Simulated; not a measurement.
# Si2C2Lu2, PBE with spin-orbit coupling: a self-consistent calculation at fixed positions

Program: an electronic-structure code (development build), plane waves with its own PAW datasets. The cell is a known structure type with other elements put in, then strained and with its atoms displaced. It was generated, and needn't be a real material.

## Input

Lengths are in Å, energies in eV and positions fractional. Keys for the starting density, mixing and convergence are left out.

```yaml
crystal:
  lattice:
    - [3.76034, 0.032899, 0.012637]
    - [-1.851679, 3.328006, 0.012729]
    - [0.02367, 0.041196, 7.269892]
  atoms:
    - { symbol: Si, position: [0.296034, 0.621153, 0.783325] }
    - { symbol: Si, position: [0.582567, 0.343775, 0.268077] }
    - { symbol: C, position: [0.301759, 0.581951, 0.241094] }
    - { symbol: C, position: [0.697048, 0.407337, 0.758084] }
    - { symbol: Lu, position: [0.972473, 0.012887, 0.978428] }
    - { symbol: Lu, position: [0.965828, 0.946861, 0.487831] }
kpoints:
  mp_grid: { grid: [5, 5, 3], shift: [0.0, 0.5, 0.0] }
magnetization:
  noncollinear: true
  spin_orbit: true
scf:
  occupations: { method: fermi_dirac }
hamiltonian:
  pseudopotentials: { kind: paw_fr }
  xc: pbe
basis:
  ecutwfc: 420
```

## Result

- Free energy: -31269.6768 eV per cell, -5211.6128 eV per atom (its zero depends on the PAW datasets)
- Energy extrapolated to zero smearing: -31269.6254 eV per cell
- Valence electrons: 66
- k-points at the start of the run: 38
- Spin: spinor wavefunctions, with every site's spin moment under 0.01 μB

Electrons near each atom are the smooth valence density's integral over a sphere (radii in Å: Si 1.40, C 1.06, Lu 1.40). The spheres may overlap, only waves up to 11 Å⁻¹ are summed, and the values aren't ionic charges.

| Atom | Electrons |
|---|---|
| Si 1 | 3.88 |
| Si 2 | 4.09 |
| C 3 | 3.71 |
| C 4 | 3.61 |
| Lu 5 | 23.10 |
| Lu 6 | 22.97 |

Long-wave Fourier components of the smooth valence density, as its integral over the cell times exp(-iG·r), in electrons:

| h k l | d, Å | Re | Im |
|---|---|---|---|
| 0 0 1 | 7.269 | 0.56 | 1.32 |
| 0 0 2 | 3.635 | 28.4 | 9.10 |
| 0 1 0 | 3.344 | 29.0 | 4.16 |
| 1 0 0 | 3.302 | 32.1 | 6.25 |
| 1 -1 0 | 3.254 | 33.6 | 2.27 |
| 0 1 1 | 3.051 | 1.88 | -5.74 |
| 0 1 -1 | 3.025 | -0.91 | -7.80 |
| 1 0 1 | 3.019 | -3.03 | 0.65 |
| 1 0 -1 | 2.994 | 3.10 | -2.74 |
| 1 -1 1 | 2.970 | 1.15 | 6.87 |
| 1 -1 -1 | 2.970 | -2.50 | 6.50 |
| 0 1 2 | 2.475 | 32.1 | 9.91 |
| 1 0 2 | 2.458 | 29.1 | 11.9 |
| 0 1 -2 | 2.447 | 32.2 | -2.10 |

This state isn't known to be the ground state.
